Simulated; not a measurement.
# Cu2Se2, r2SCAN: a self-consistent calculation at fixed positions

Program: an electronic-structure code (development build), plane waves with its own PAW datasets. The cell is a known structure type with other elements put in, at an estimated volume. It was generated, and needn't be a real material.

## Input

Lengths are in Å, energies in eV and positions fractional. Keys for the starting density, mixing and convergence are left out.

```yaml
crystal:
  lattice:
    - [2.60782848, 2.60782848, 0.0]
    - [-2.60782848, 2.60782848, 0.0]
    - [0.0, 0.0, 5.21565697]
  atoms:
    - { symbol: Cu, position: [0.0, 0.0, 0.0], spin: 1.0 }
    - { symbol: Cu, position: [0.5, 0.5, 0.5], spin: -1.0 }
    - { symbol: Se, position: [0.0, 0.0, 0.5] }
    - { symbol: Se, position: [0.5, 0.5, 0.0] }
kpoints:
  mp_grid: { grid: [5, 5, 4], shift: [0.5, 0.5, 0.5] }
magnetization:
  spin_polarized: true
scf:
  occupations: { method: fermi_dirac, width: 0.0182 }
hamiltonian:
  pseudopotentials: { kind: paw }
  xc: r2scan
basis:
  ecutwfc: 500
```

## Result

- Free energy: -24219.0529 eV per cell, -6054.7632 eV per atom (its zero depends on the PAW datasets)
- Energy extrapolated to zero smearing: -24219.0503 eV per cell
- Valence electrons: 70
- k-points at the start of the run: 12
- Spin: collinear
- Total spin moment of the cell: about -0.4 μB

Electrons near each atom are the smooth valence density's integral over a sphere (radii in Å: Cu 1.40, Se 1.40). The spheres may overlap, only waves up to 11 Å⁻¹ are summed, and the values aren't ionic charges. The spin moments are the program's own, from other spheres that don't overlap.

| Atom | Electrons | Spin moment, μB |
|---|---|---|
| Cu 1 | 18.36 | -0.08 |
| Cu 2 | 18.36 | -0.08 |
| Se 3 | 14.99 | -0.08 |
| Se 4 | 14.99 | -0.08 |

Long-wave Fourier components of the smooth valence density, as the integral over the cell of the density times exp(-iG·r), in electrons:

| h k l | d, Å | Re | Im |
|---|---|---|---|
| 0 1 1 | 3.011 | 7.32 | 0.00 |
| 0 1 -1 | 3.011 | 7.32 | 0.00 |
| 1 0 1 | 3.011 | 7.32 | 0.00 |
| 1 0 -1 | 3.011 | 7.32 | 0.00 |
| 0 0 2 | 2.608 | 46.8 | 0.00 |
| 1 1 0 | 2.608 | 46.8 | 0.00 |
| 1 -1 0 | 2.608 | 46.8 | 0.00 |
| 1 1 2 | 1.844 | 35.6 | 0.00 |
| 1 1 -2 | 1.844 | 35.6 | 0.00 |
| 1 -1 2 | 1.844 | 35.6 | 0.00 |
| 1 -1 -2 | 1.844 | 35.6 | 0.00 |
| 0 2 0 | 1.844 | 35.6 | 0.00 |
| 2 0 0 | 1.844 | 35.6 | 0.00 |
| 0 1 3 | 1.573 | 6.42 | 0.00 |

This state isn't known to be the ground state.
